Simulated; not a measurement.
# Tl2Sn2S4, PBE: a self-consistent calculation at fixed positions

Program: an electronic-structure code (development build), plane waves with its own PAW datasets. The cell is a known structure type with other elements put in, then strained and with its atoms displaced. It was generated, and needn't be a real material.

## Input

Lengths are in Å, energies in eV and positions fractional. Keys for the starting density, mixing and convergence are left out.

```yaml
crystal:
  lattice:
    - [-0.01786, -0.065723, 6.230542]
    - [3.919405, -3.902974, 3.145303]
    - [3.991778, 3.957486, -3.167717]
  atoms:
    - { symbol: Tl, position: [0.271079, 0.014109, 0.00486] }
    - { symbol: Tl, position: [0.743651, 0.004654, 0.988106] }
    - { symbol: Sn, position: [0.726281, 0.484191, 0.521162] }
    - { symbol: Sn, position: [0.227071, 0.498305, 0.498131] }
    - { symbol: S, position: [0.687802, 0.49694, 0.820865] }
    - { symbol: S, position: [0.18067, 0.183711, 0.527108] }
    - { symbol: S, position: [0.336057, 0.497922, 0.160704] }
    - { symbol: S, position: [0.857808, 0.806186, 0.474033] }
kpoints:
  mp_grid: { grid: [4, 3, 3], shift: [0.5, 0.5, 0.0] }
magnetization:
  spin_polarized: false
scf:
  occupations: { method: fermi_dirac }
  lower_state_search: "off"
hamiltonian:
  pseudopotentials: { kind: paw }
  xc: pbe
basis:
  ecutwfc: 420
```

## Result

- Free energy: -38542.9317 eV per cell, -4817.8665 eV per atom (its zero depends on the PAW datasets)
- Energy extrapolated to zero smearing: -38542.8693 eV per cell
- Valence electrons: 78
- k-points at the start of the run: 18
- Spin: not polarised

Electrons near each atom are the smooth valence density's integral over a sphere (radii in Å: Tl 1.40, Sn 1.40, S 1.32). The spheres may overlap, only waves up to 11 Å⁻¹ are summed, and the values aren't ionic charges.

| Atom | Electrons |
|---|---|
| Tl 1 | 11.23 |
| Tl 2 | 11.23 |
| Sn 3 | 12.77 |
| Sn 4 | 12.80 |
| S 5 | 5.65 |
| S 6 | 5.48 |
| S 7 | 5.33 |
| S 8 | 5.54 |

Long-wave Fourier components of the smooth valence density, as its integral over the cell times exp(-iG·r), in electrons:

| h k l | d, Å | Re | Im |
|---|---|---|---|
| 0 0 1 | 5.590 | -6.72 | 2.13 |
| 0 1 0 | 5.514 | -7.86 | -2.51 |
| 1 1 -1 | 4.917 | -4.77 | -0.27 |
| 1 0 -1 | 4.907 | 0.08 | 0.39 |
| 1 1 0 | 4.881 | -2.46 | 0.71 |
| 1 0 0 | 4.817 | -1.06 | -0.20 |
| 0 1 1 | 3.955 | 32.1 | -1.07 |
| 0 1 -1 | 3.896 | 29.2 | 0.81 |
| 2 1 -1 | 3.115 | -18.0 | -6.40 |
| 1 0 -2 | 3.102 | 7.75 | -2.31 |
| 1 1 -2 | 3.090 | -4.30 | 2.19 |
| 1 1 1 | 3.063 | 7.47 | -0.17 |
| 1 2 0 | 3.062 | -11.3 | 0.42 |
| 1 2 -1 | 3.057 | 9.83 | 0.47 |

This state isn't known to be the ground state.
